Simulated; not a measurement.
# Rb4Se6, PBE: a self-consistent calculation at fixed positions

Program: an electronic-structure code (development build), plane waves with its own PAW datasets. The cell is a slab in vacuum. It was generated, and needn't be a real material.

## Input

Lengths are in Å, energies in eV and positions fractional. Keys for the starting density, mixing and convergence are left out.

```yaml
crystal:
  lattice:
    - [8.051176, 0.0, 0.0]
    - [0.152286, 6.870075, 0.0]
    - [0.0, 0.0, 14.407349]
  atoms:
    - { symbol: Rb, position: [0.045692, 0.048304, 0.075844] }
    - { symbol: Rb, position: [0.547945, 0.73932, 0.187766] }
    - { symbol: Se, position: [0.004761, 0.598291, 0.229529] }
    - { symbol: Se, position: [0.508938, 0.189166, 0.044672] }
    - { symbol: Se, position: [0.185662, 0.838347, 0.333431] }
    - { symbol: Se, position: [0.677838, 0.614769, 0.387134] }
    - { symbol: Se, position: [0.162982, 0.521635, 0.103011] }
    - { symbol: Se, position: [0.669596, 0.270967, 0.190803] }
    - { symbol: Rb, position: [0.331462, 0.340633, 0.332389] }
    - { symbol: Rb, position: [0.838697, 0.12235, 0.414142] }
kpoints:
  mp_grid: { grid: [3, 3, 1], shift: [0.5, 0.5, 0.0] }
magnetization:
  spin_polarized: false
scf:
  occupations: { method: fermi_dirac }
  lower_state_search: "off"
hamiltonian:
  pseudopotentials: { kind: paw }
  xc: pbe
basis:
  ecutwfc: 420
```

## Result

- Free energy: -45888.9777 eV per cell, -4588.8978 eV per atom (its zero depends on the PAW datasets)
- Energy extrapolated to zero smearing: -45888.8049 eV per cell
- Valence electrons: 132
- k-points at the start of the run: 5
- Spin: not polarised

Electrons near each atom are the smooth valence density's integral over a sphere (radii in Å: Rb 1.40, Se 1.40). The spheres may overlap, only waves up to 11 Å⁻¹ are summed, and the values aren't ionic charges.

| Atom | Electrons |
|---|---|
| Rb 1 | 7.43 |
| Rb 2 | 7.48 |
| Se 3 | 14.86 |
| Se 4 | 14.75 |
| Se 5 | 14.80 |
| Se 6 | 14.78 |
| Se 7 | 14.97 |
| Se 8 | 14.82 |
| Rb 9 | 7.45 |
| Rb 10 | 7.44 |

Long-wave Fourier components of the smooth valence density, as the integral over the cell of the density times exp(-iG·r), in electrons:

| h k l | d, Å | Re | Im |
|---|---|---|---|
| 0 0 1 | 14.407 | 14.8 | -91.8 |
| 1 0 0 | 8.049 | -0.15 | 0.46 |
| 0 0 2 | 7.204 | -15.1 | -6.63 |
| 1 0 1 | 7.027 | -4.95 | -16.0 |
| 1 0 -1 | 7.027 | -4.60 | -6.47 |
| 0 1 0 | 6.870 | -18.8 | -1.36 |
| 0 1 1 | 6.201 | 6.63 | -2.23 |
| 0 1 -1 | 6.201 | -7.77 | -40.3 |
| 1 0 2 | 5.368 | -14.9 | 0.11 |
| 1 0 -2 | 5.368 | -5.91 | 0.60 |
| 1 1 0 | 5.284 | 9.43 | 21.0 |
| 1 -1 0 | 5.169 | -18.4 | -21.6 |
| 0 1 2 | 4.972 | -4.85 | -10.4 |
| 0 1 -2 | 4.972 | 35.0 | -23.9 |

This state isn't known to be the ground state.
